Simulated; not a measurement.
# Ca4C6Li2H2, PBE: a self-consistent calculation at fixed positions

Program: an electronic-structure code (development build), plane waves with its own PAW datasets. The cell is strained, with displaced atoms. It was generated, and needn't be a real material.

## Input

Lengths are in Å, energies in eV and positions fractional. Keys for the starting density, mixing and convergence are left out.

```yaml
crystal:
  lattice:
    - [6.762954, -0.028153, -0.001655]
    - [-0.028153, 6.790187, -0.033335]
    - [-0.00091, -0.018329, 3.71709]
  atoms:
    - { symbol: Ca, position: [0.191426, 0.684714, 0.511337] }
    - { symbol: Ca, position: [0.324914, 0.186863, 0.496108] }
    - { symbol: Ca, position: [0.824375, 0.318746, 0.517112] }
    - { symbol: Ca, position: [0.672148, 0.818861, 0.501928] }
    - { symbol: C, position: [0.641759, 0.122451, 9.7e-05] }
    - { symbol: C, position: [0.870438, 0.63222, 0.003458] }
    - { symbol: C, position: [0.360394, 0.864245, 0.002451] }
    - { symbol: C, position: [0.137599, 0.357074, 0.00093] }
    - { symbol: C, position: [0.996975, 0.499513, 0.007295] }
    - { symbol: C, position: [0.49791, 0.995917, 0.995542] }
    - { symbol: Li, position: [0.002559, 0.000945, 0.003201] }
    - { symbol: Li, position: [0.510276, 0.50407, 0.001609] }
    - { symbol: H, position: [0.00255, 0.007145, 0.503232] }
    - { symbol: H, position: [0.50121, 0.497322, 0.501669] }
kpoints:
  mp_grid: { grid: [3, 3, 5], shift: [0.0, 0.0, 0.0] }
magnetization:
  spin_polarized: false
scf:
  occupations: { method: fermi_dirac }
  lower_state_search: "off"
hamiltonian:
  pseudopotentials: { kind: paw }
  xc: pbe
total_charge: 1
basis:
  ecutwfc: 420
```

## Result

- Free energy: -9224.8390 eV per cell, -658.9171 eV per atom (its zero depends on the PAW datasets)
- Energy extrapolated to zero smearing: -9224.7770 eV per cell
- Valence electrons: 71
- k-points at the start of the run: 23
- Spin: not polarised

Electrons near each atom are the smooth valence density's integral over a sphere (radii in Å: Ca 1.40, C 1.06, Li 1.40, H 0.66). The spheres may overlap, only waves up to 11 Å⁻¹ are summed, and the values aren't ionic charges.

| Atom | Electrons |
|---|---|
| Ca 1 | 8.53 |
| Ca 2 | 8.53 |
| Ca 3 | 8.53 |
| Ca 4 | 8.52 |
| C 5 | 4.17 |
| C 6 | 4.26 |
| C 7 | 4.21 |
| C 8 | 4.02 |
| C 9 | 4.82 |
| C 10 | 4.89 |
| Li 11 | 2.81 |
| Li 12 | 2.79 |
| H 13 | 0.65 |
| H 14 | 0.66 |

Long-wave Fourier components of the smooth valence density, as its integral over the cell times exp(-iG·r), in electrons:

| h k l | d, Å | Re | Im |
|---|---|---|---|
| 0 1 0 | 6.790 | 0.22 | 0.05 |
| 1 0 0 | 6.763 | -0.70 | -0.39 |
| 1 -1 0 | 4.812 | -11.2 | 1.03 |
| 1 1 0 | 4.772 | -10.6 | -1.01 |
| 0 0 1 | 3.717 | -6.51 | 0.89 |
| 0 2 0 | 3.395 | -7.21 | 0.34 |
| 2 0 0 | 3.381 | -6.51 | 0.56 |
| 0 1 -1 | 3.274 | 0.23 | 0.51 |
| 1 0 -1 | 3.258 | 1.24 | 0.10 |
| 1 0 1 | 3.257 | 0.49 | 0.63 |
| 0 1 1 | 3.247 | 0.33 | -0.05 |
| 1 -2 0 | 3.044 | 7.90 | 1.35 |
| 2 -1 0 | 3.037 | -8.78 | -0.43 |
| 1 2 0 | 3.024 | -7.57 | 1.28 |

This state isn't known to be the ground state.
